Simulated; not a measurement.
# PtSnHf, ωPBEh: a self-consistent calculation at fixed positions

Program: an electronic-structure code (development build), plane waves with its own PAW datasets. The cell is strained, with displaced atoms. It was generated, and needn't be a real material.

## Input

Lengths are in Å, energies in eV and positions fractional. Keys for the starting density, mixing and convergence are left out.

```yaml
crystal:
  lattice:
    - [-0.009959, 3.281382, 3.259107]
    - [3.262045, 0.005759, 3.24339]
    - [3.252772, 3.25639, 0.015032]
  atoms:
    - { symbol: Pt, position: [0.525028, 0.495501, 0.501493] }
    - { symbol: Sn, position: [0.966371, 0.0008, 0.021217] }
    - { symbol: Hf, position: [0.237584, 0.229907, 0.253883] }
kpoints:
  mp_grid: { grid: [3, 3, 3], shift: [0, 0, 0] }
magnetization:
  spin_polarized: false
scf:
  occupations: { method: fermi_dirac }
hamiltonian:
  pseudopotentials: { kind: paw }
  xc: wpbeh
basis:
  ecutwfc: 420
```

## Result

The hybrid ran on the mesh above. Its free energy and density were then corrected to a 5×5×5 mesh, by adding the change that a PBE run showed between the two meshes.

- Free energy: -34252.0926 eV per cell, -11417.3642 eV per atom (its zero depends on the PAW datasets)
- Valence electrons: 58
- k-points at the start of the run: 14
- Spin: not polarised

Electrons near each atom are the smooth valence density's integral over a sphere (radii in Å: Pt 1.40, Sn 1.40, Hf 1.40). The spheres may overlap, only waves up to 11 Å⁻¹ are summed, and the values aren't ionic charges.

| Atom | Electrons |
|---|---|
| Pt 1 | 16.99 |
| Sn 2 | 12.42 |
| Hf 3 | 24.01 |

Long-wave Fourier components of the smooth valence density, as the integral over the cell of the density times exp(-iG·r), in electrons:

| h k l | d, Å | Re | Im |
|---|---|---|---|
| 1 0 0 | 3.781 | -1.84 | -15.5 |
| 1 1 1 | 3.765 | -6.73 | 21.8 |
| 0 1 0 | 3.756 | -0.81 | -19.9 |
| 0 0 1 | 3.742 | -3.84 | -20.7 |
| 1 0 1 | 3.266 | 2.00 | -2.27 |
| 0 1 1 | 3.262 | 2.18 | -2.86 |
| 1 1 0 | 3.244 | 2.22 | -3.46 |
| 1 -1 0 | 2.315 | 28.1 | -0.81 |
| 2 1 1 | 2.312 | 27.3 | 3.01 |
| 1 1 2 | 2.301 | 28.0 | 0.63 |
| 1 0 -1 | 2.300 | 27.7 | 2.36 |
| 1 2 1 | 2.300 | 27.5 | 3.78 |
| 0 1 -1 | 2.291 | 27.9 | 3.19 |
| 2 0 1 | 1.976 | -2.55 | 15.2 |

This state isn't known to be the ground state.
